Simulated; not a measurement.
# Cd2ZnSe4, PBE: a self-consistent calculation at fixed positions

Program: an electronic-structure code (development build), plane waves with its own PAW datasets. The cell is a known structure type with other elements put in, then strained and with its atoms displaced. It was generated, and needn't be a real material.

## Input

Lengths are in Å, energies in eV and positions fractional. Keys for the starting density, mixing and convergence are left out.

```yaml
crystal:
  lattice:
    - [-0.004643, 5.705737, 0.01293]
    - [5.733762, -0.004643, -0.010176]
    - [2.874732, 2.837622, -5.717348]
  atoms:
    - { symbol: Cd, position: [0.478215, 0.506333, 0.998449] }
    - { symbol: Cd, position: [0.746665, 0.238133, 0.487657] }
    - { symbol: Zn, position: [0.993987, 0.001984, 0.999424] }
    - { symbol: Se, position: [0.374168, 0.37881, 0.744546] }
    - { symbol: Se, position: [0.615242, 0.121793, 0.252929] }
    - { symbol: Se, position: [0.8813, 0.873881, 0.741458] }
    - { symbol: Se, position: [0.112747, 0.634708, 0.268757] }
kpoints:
  mp_grid: { grid: [4, 4, 3], shift: [0.0, 0.0, 0.0] }
magnetization:
  spin_polarized: false
scf:
  occupations: { method: fermi_dirac }
  lower_state_search: "off"
hamiltonian:
  pseudopotentials: { kind: paw }
  xc: pbe
basis:
  ecutwfc: 420
```

## Result

- Free energy: -41705.6251 eV per cell, -5957.9464 eV per atom (its zero depends on the PAW datasets)
- Energy extrapolated to zero smearing: -41705.5261 eV per cell
- Valence electrons: 116
- k-points at the start of the run: 26
- Spin: not polarised

Electrons near each atom are the smooth valence density's integral over a sphere (radii in Å: Cd 1.40, Zn 1.40, Se 1.40). The spheres may overlap, only waves up to 11 Å⁻¹ are summed, and the values aren't ionic charges.

| Atom | Electrons |
|---|---|
| Cd 1 | 18.93 |
| Cd 2 | 19.02 |
| Zn 3 | 11.23 |
| Se 4 | 15.03 |
| Se 5 | 15.08 |
| Se 6 | 15.01 |
| Se 7 | 14.99 |

Long-wave Fourier components of the smooth valence density, as its integral over the cell times exp(-iG·r), in electrons:

| h k l | d, Å | Re | Im |
|---|---|---|---|
| 0 0 1 | 5.719 | 7.48 | -1.08 |
| 0 1 1 | 5.133 | -8.21 | 14.9 |
| 0 1 0 | 5.118 | -4.96 | -15.4 |
| 1 0 0 | 5.115 | -6.38 | 14.8 |
| 1 0 1 | 5.096 | -5.47 | -17.9 |
| 1 -1 0 | 4.048 | 9.40 | 1.60 |
| 1 1 1 | 4.041 | 9.58 | -1.71 |
| 1 -1 -1 | 3.313 | 39.5 | -44.8 |
| 1 1 0 | 3.301 | 36.7 | 49.0 |
| 1 1 2 | 3.299 | 36.2 | -40.3 |
| 1 -1 1 | 3.295 | 35.7 | 49.5 |
| 0 1 2 | 3.180 | -4.04 | -15.6 |
| 1 0 -1 | 3.177 | -7.54 | -15.0 |
| 0 1 -1 | 3.170 | -4.98 | 14.3 |

This state isn't known to be the ground state.
